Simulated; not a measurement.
# SbH6Na, PBE: a self-consistent calculation at fixed positions

Program: an electronic-structure code (development build), plane waves with its own PAW datasets. The cell is a known structure type with other elements put in, at an estimated volume. It was generated, and needn't be a real material.

## Input

Lengths are in Å, energies in eV and positions fractional. Keys for the starting density, mixing and convergence are left out.

```yaml
crystal:
  lattice:
    - [0.0, 3.759901, 3.759901]
    - [3.759901, 0.0, 3.759901]
    - [3.759901, 3.759901, 0.0]
  atoms:
    - { symbol: Sb, position: [0.0, 0.0, 0.0] }
    - { symbol: H, position: [0.783, 0.217, 0.217] }
    - { symbol: H, position: [0.217, 0.783, 0.217] }
    - { symbol: H, position: [0.217, 0.783, 0.783] }
    - { symbol: H, position: [0.783, 0.217, 0.783] }
    - { symbol: H, position: [0.217, 0.217, 0.783] }
    - { symbol: H, position: [0.783, 0.783, 0.217] }
    - { symbol: Na, position: [0.5, 0.5, 0.5] }
kpoints:
  mp_grid: { grid: [4, 4, 4], shift: [0.0, 0.0, 0.0] }
magnetization:
  spin_polarized: false
scf:
  occupations: { method: fermi_dirac }
  lower_state_search: "off"
hamiltonian:
  pseudopotentials: { kind: paw }
  xc: pbe
basis:
  ecutwfc: 420
```

## Result

- Free energy: -8062.3146 eV per cell, -1007.7893 eV per atom (its zero depends on the PAW datasets)
- Energy extrapolated to zero smearing: -8062.3145 eV per cell
- Valence electrons: 30
- k-points at the start of the run: 8
- Spin: not polarised

Electrons near each atom are the smooth valence density's integral over a sphere (radii in Å: Sb 1.40, H 0.66, Na 1.40). The spheres may overlap, only waves up to 11 Å⁻¹ are summed, and the values aren't ionic charges.

| Atom | Electrons |
|---|---|
| Sb 1 | 13.96 |
| H 2 | 0.77 |
| H 3 | 0.77 |
| H 4 | 0.77 |
| H 5 | 0.77 |
| H 6 | 0.77 |
| H 7 | 0.77 |
| Na 8 | 8.34 |

Long-wave Fourier components of the smooth valence density, as its integral over the cell times exp(-iG·r), in electrons:

| h k l | d, Å | Re | Im |
|---|---|---|---|
| 0 1 0 | 4.342 | 4.77 | 0.00 |
| 1 0 0 | 4.342 | 4.77 | 0.00 |
| 0 0 1 | 4.342 | 4.77 | 0.00 |
| 1 1 1 | 4.342 | 4.77 | 0.00 |
| 0 1 1 | 3.760 | 19.4 | 0.00 |
| 1 0 1 | 3.760 | 19.4 | 0.00 |
| 1 1 0 | 3.760 | 19.4 | 0.00 |
| 1 -1 0 | 2.659 | 13.1 | 0.00 |
| 0 1 -1 | 2.659 | 13.1 | 0.00 |
| 1 0 -1 | 2.659 | 13.1 | 0.00 |
| 1 2 1 | 2.659 | 13.1 | 0.00 |
| 2 1 1 | 2.659 | 13.1 | 0.00 |
| 1 1 2 | 2.659 | 13.1 | 0.00 |
| 0 2 1 | 2.267 | 0.80 | 0.00 |

This state isn't known to be the ground state.
